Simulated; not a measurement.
# GdBiCs2I6, PBE: a self-consistent calculation at fixed positions

Program: an electronic-structure code (development build), plane waves with its own PAW datasets. The cell is a known structure type with other elements put in, then strained and with its atoms displaced. It was generated, and needn't be a real material.

## Input

Lengths are in Å, energies in eV and positions fractional. Keys for the starting density, mixing and convergence are left out.

```yaml
crystal:
  lattice:
    - [0.049954, 5.920181, 5.920509]
    - [6.030736, 0.011444, 5.959019]
    - [5.988926, 5.916881, 0.053254]
  atoms:
    - { symbol: Gd, position: [0.002001, 0.04658, 0.977714] }
    - { symbol: Bi, position: [0.468542, 0.490131, 0.52248] }
    - { symbol: Cs, position: [0.274598, 0.240039, 0.240809] }
    - { symbol: Cs, position: [0.795334, 0.723074, 0.741592] }
    - { symbol: I, position: [0.732402, 0.231355, 0.263938] }
    - { symbol: I, position: [0.273969, 0.745802, 0.213738] }
    - { symbol: I, position: [0.236541, 0.751199, 0.756688] }
    - { symbol: I, position: [0.751548, 0.248797, 0.73126] }
    - { symbol: I, position: [0.262441, 0.274415, 0.758182] }
    - { symbol: I, position: [0.722886, 0.762699, 0.231824] }
kpoints:
  mp_grid: { grid: [3, 3, 3], shift: [0.0, 0.5, 0.0] }
magnetization:
  spin_polarized: false
scf:
  occupations: { method: fermi_dirac }
  lower_state_search: "off"
hamiltonian:
  pseudopotentials: { kind: paw }
  xc: pbe
basis:
  ecutwfc: 420
```

## Result

- Free energy: -78149.1378 eV per cell, -7814.9138 eV per atom (its zero depends on the PAW datasets)
- Energy extrapolated to zero smearing: -78148.6458 eV per cell
- Valence electrons: 153
- k-points at the start of the run: 14
- Spin: not polarised

Electrons near each atom are the smooth valence density's integral over a sphere (radii in Å: Gd 1.40, Bi 1.40, Cs 1.40, I 1.40). The spheres may overlap, only waves up to 11 Å⁻¹ are summed, and the values aren't ionic charges.

| Atom | Electrons |
|---|---|
| Gd 1 | 15.99 |
| Bi 2 | 12.98 |
| Cs 3 | 6.67 |
| Cs 4 | 6.67 |
| I 5 | 15.18 |
| I 6 | 15.16 |
| I 7 | 15.16 |
| I 8 | 15.18 |
| I 9 | 15.33 |
| I 10 | 15.13 |

Long-wave Fourier components of the smooth valence density, as its integral over the cell times exp(-iG·r), in electrons:

| h k l | d, Å | Re | Im |
|---|---|---|---|
| 1 1 1 | 6.899 | -3.35 | -3.58 |
| 0 1 0 | 6.881 | 2.04 | -5.04 |
| 1 0 0 | 6.822 | -2.25 | -2.85 |
| 0 0 1 | 6.817 | 6.41 | 4.27 |
| 0 1 1 | 5.984 | 43.1 | -2.16 |
| 1 0 1 | 5.913 | 43.4 | 5.24 |
| 1 1 0 | 5.913 | 42.9 | 4.53 |
| 1 2 1 | 4.239 | 7.85 | 0.05 |
| 1 1 2 | 4.209 | 7.49 | -8.42 |
| 1 -1 0 | 4.203 | 6.34 | 7.37 |
| 2 1 1 | 4.186 | 7.98 | 2.03 |
| 0 1 -1 | 4.176 | 6.70 | 7.87 |
| 1 0 -1 | 4.174 | 5.99 | -12.1 |
| 1 2 2 | 3.618 | -7.20 | -2.96 |

This state isn't known to be the ground state.
